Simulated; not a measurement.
# RbF3V, a composed functional: a self-consistent calculation at fixed positions

Program: an electronic-structure code (development build), plane waves with its own PAW datasets. The cell is strained, with displaced atoms. It was generated, and needn't be a real material.

## Input

Lengths are in Å, energies in eV and positions fractional. Keys for the starting density, mixing and convergence are left out.

```yaml
crystal:
  lattice:
    - [4.10888, 0.005078, -0.00209]
    - [0.005078, 4.135494, 0.067739]
    - [-0.00209, 0.067739, 4.140711]
  atoms:
    - { symbol: Rb, position: [0.007775, 0.989893, 0.957915] }
    - { symbol: F, position: [0.509323, 0.503082, 0.000275] }
    - { symbol: F, position: [0.02912, 0.513055, 0.477608] }
    - { symbol: F, position: [0.429569, 0.985396, 0.501648] }
    - { symbol: V, position: [0.473436, 0.49739, 0.519936], spin: 2.0 }
kpoints:
  mp_grid: { grid: [3, 3, 3], shift: [0, 0, 0] }
magnetization:
  spin_polarized: true
scf:
  occupations: { method: fermi_dirac, width: 0.0257 }
hamiltonian:
  pseudopotentials: { kind: paw }
  xc:
    exchange: pbe
    correlation: pbe
    exx: { coeff: 0.319, omega: 0.332 }
basis:
  ecutwfc: 420
```

## Result

The hybrid ran on the mesh above. Its free energy and density were then corrected to a 5×4×4 mesh, by adding the change that a PBE run showed between the two meshes.

- Free energy: -8611.9531 eV per cell, -1722.3906 eV per atom (its zero depends on the PAW datasets)
- Valence electrons: 43
- k-points at the start of the run: 14
- Spin: collinear
- Total spin moment of the cell: about 3.0 μB

Electrons near each atom are the smooth valence density's integral over a sphere (radii in Å: Rb 1.40, F 0.96, V 1.40). The spheres may overlap, only waves up to 11 Å⁻¹ are summed, and the values aren't ionic charges. The spin moments are the program's own, from other spheres that don't overlap.

| Atom | Electrons | Spin moment, μB |
|---|---|---|
| Rb 1 | 7.51 | 0.00 |
| F 2 | 6.80 | 0.03 |
| F 3 | 6.83 | 0.03 |
| F 4 | 6.80 | 0.02 |
| V 5 | 12.58 | 2.04 |

Long-wave Fourier components of the smooth valence density, as its integral over the cell times exp(-iG·r), in electrons:

| h k l | d, Å | Re | Im |
|---|---|---|---|
| 0 0 1 | 4.139 | -10.5 | 1.93 |
| 0 1 0 | 4.134 | -10.5 | 1.42 |
| 1 0 0 | 4.109 | -9.81 | -5.40 |
| 0 1 1 | 2.974 | 6.69 | 0.40 |
| 1 1 0 | 2.918 | 7.59 | -0.21 |
| 1 0 -1 | 2.918 | 5.98 | 5.62 |
| 1 0 1 | 2.914 | 6.21 | 4.07 |
| 1 -1 0 | 2.911 | 7.02 | -0.75 |
| 0 1 -1 | 2.878 | 6.42 | -1.29 |
| 1 1 1 | 2.410 | 9.43 | 1.83 |
| 1 -1 -1 | 2.408 | 9.85 | -2.67 |
| 1 1 -1 | 2.360 | 9.18 | -2.62 |
| 1 -1 1 | 2.355 | 9.65 | 1.82 |
| 0 0 2 | 2.070 | 20.0 | 0.56 |

This state isn't known to be the ground state.
